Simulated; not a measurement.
# Tl3Pd, r2SCAN with spin-orbit coupling: a self-consistent calculation at fixed positions

Program: an electronic-structure code (development build), plane waves with its own PAW datasets. The cell is a known structure type with other elements put in, at an estimated volume. It was generated, and needn't be a real material.

## Input

Lengths are in Å, energies in eV and positions fractional. Keys for the starting density, mixing and convergence are left out.

```yaml
crystal:
  lattice:
    - [4.378325, 0.0, 0.0]
    - [0.0, 4.378325, 0.0]
    - [0.0, 0.0, 4.378325]
  atoms:
    - { symbol: Tl, position: [0.0, 0.5, 0.5] }
    - { symbol: Tl, position: [0.5, 0.0, 0.5] }
    - { symbol: Tl, position: [0.5, 0.5, 0.0] }
    - { symbol: Pd, position: [0.0, 0.0, 0.0] }
kpoints:
  mp_grid: { grid: [4, 4, 4], shift: [0.5, 0.5, 0.5] }
magnetization:
  noncollinear: true
  spin_orbit: true
scf:
  occupations: { method: fermi_dirac }
hamiltonian:
  pseudopotentials: { kind: paw_fr }
  xc: r2scan
basis:
  ecutwfc: 500
```

## Result

- Free energy: -41254.7630 eV per cell, -10313.6908 eV per atom (its zero depends on the PAW datasets)
- Energy extrapolated to zero smearing: -41254.7256 eV per cell
- Valence electrons: 57
- k-points at the start of the run: 4
- Spin: spinor wavefunctions, with every site's spin moment under 0.01 μB

Electrons near each atom are the smooth valence density's integral over a sphere (radii in Å: Tl 1.40, Pd 1.40). The spheres may overlap, only waves up to 11 Å⁻¹ are summed, and the values aren't ionic charges.

| Atom | Electrons |
|---|---|
| Tl 1 | 11.41 |
| Tl 2 | 11.41 |
| Tl 3 | 11.41 |
| Pd 4 | 17.22 |

Long-wave Fourier components of the smooth valence density, as its integral over the cell times exp(-iG·r), in electrons:

| h k l | d, Å | Re | Im |
|---|---|---|---|
| 0 0 1 | 4.378 | 5.18 | 0.00 |
| 0 1 0 | 4.378 | 5.18 | 0.00 |
| 1 0 0 | 4.378 | 5.18 | 0.00 |
| 0 1 1 | 3.096 | 4.86 | 0.00 |
| 0 1 -1 | 3.096 | 4.86 | 0.00 |
| 1 0 1 | 3.096 | 4.86 | 0.00 |
| 1 0 -1 | 3.096 | 4.86 | 0.00 |
| 1 1 0 | 3.096 | 4.86 | 0.00 |
| 1 -1 0 | 3.096 | 4.86 | 0.00 |
| 1 1 1 | 2.528 | 26.8 | 0.00 |
| 1 1 -1 | 2.528 | 26.8 | 0.00 |
| 1 -1 1 | 2.528 | 26.8 | 0.00 |
| 1 -1 -1 | 2.528 | 26.8 | 0.00 |
| 0 0 2 | 2.189 | 21.9 | 0.00 |

This state isn't known to be the ground state.
